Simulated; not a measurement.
# Ni2Na2F6, PBE: a self-consistent calculation at fixed positions

Program: an electronic-structure code (development build), plane waves with its own PAW datasets. The cell matches entry 2300484 of the Crystallography Open Database, at 1.011 times its volume per atom.

## Input

Lengths are in Å, energies in eV and positions fractional. Keys for the starting density, mixing and convergence are left out.

```yaml
crystal:
  lattice:
    - [3.040037, 0.0, 0.0]
    - [1.520018, -5.044349, 0.0]
    - [0.0, 0.0, -7.41976]
  atoms:
    - { symbol: Ni, position: [0.0, 0.0, 0.0] }
    - { symbol: Ni, position: [0.0, 0.0, 0.5] }
    - { symbol: Na, position: [0.254, 0.492, 0.75] }
    - { symbol: Na, position: [0.746, 0.508, 0.25] }
    - { symbol: F, position: [0.9276, 0.1448, 0.75] }
    - { symbol: F, position: [0.0724, 0.8552, 0.25] }
    - { symbol: F, position: [0.6273, 0.7454, 0.9424] }
    - { symbol: F, position: [0.3727, 0.2546, 0.4424] }
    - { symbol: F, position: [0.3727, 0.2546, 0.0576] }
    - { symbol: F, position: [0.6273, 0.7454, 0.5576] }
kpoints:
  mp_grid: { grid: [6, 4, 3], shift: [0.5, 0.5, 0.5] }
magnetization:
  spin_polarized: false
scf:
  occupations: { method: fermi_dirac }
  lower_state_search: "off"
hamiltonian:
  pseudopotentials: { kind: paw }
  xc: pbe
basis:
  ecutwfc: 420
```

## Result

- Free energy: -19505.2705 eV per cell, -1950.5270 eV per atom (its zero depends on the PAW datasets)
- Energy extrapolated to zero smearing: -19505.0874 eV per cell
- Valence electrons: 96
- k-points at the start of the run: 24
- Spin: not polarised

Electrons near each atom are the smooth valence density's integral over a sphere (radii in Å: Ni 1.38, Na 1.40, F 0.96). The spheres may overlap, only waves up to 11 Å⁻¹ are summed, and the values aren't ionic charges.

| Atom | Electrons |
|---|---|
| Ni 1 | 17.70 |
| Ni 2 | 17.70 |
| Na 3 | 8.34 |
| Na 4 | 8.34 |
| F 5 | 6.71 |
| F 6 | 6.71 |
| F 7 | 6.70 |
| F 8 | 6.70 |
| F 9 | 6.70 |
| F 10 | 6.70 |

Long-wave Fourier components of the smooth valence density, as its integral over the cell times exp(-iG·r), in electrons:

| h k l | d, Å | Re | Im |
|---|---|---|---|
| 0 1 0 | 5.044 | 23.4 | 0.00 |
| 0 1 1 | 4.172 | 1.77 | 0.00 |
| 0 1 -1 | 4.172 | -1.77 | 0.00 |
| 0 0 2 | 3.710 | 20.8 | 0.00 |
| 0 1 2 | 2.989 | 32.9 | 0.00 |
| 0 1 -2 | 2.989 | 32.9 | 0.00 |
| 1 1 0 | 2.911 | 20.8 | 0.00 |
| 1 0 0 | 2.911 | 20.8 | 0.00 |
| 1 0 1 | 2.710 | 2.96 | 0.00 |
| 1 0 -1 | 2.710 | -2.96 | 0.00 |
| 1 1 1 | 2.710 | -2.96 | 0.00 |
| 1 1 -1 | 2.710 | 2.96 | 0.00 |
| 0 2 0 | 2.522 | 14.8 | 0.00 |
| 0 2 1 | 2.388 | 8.28 | 0.00 |

This state isn't known to be the ground state.
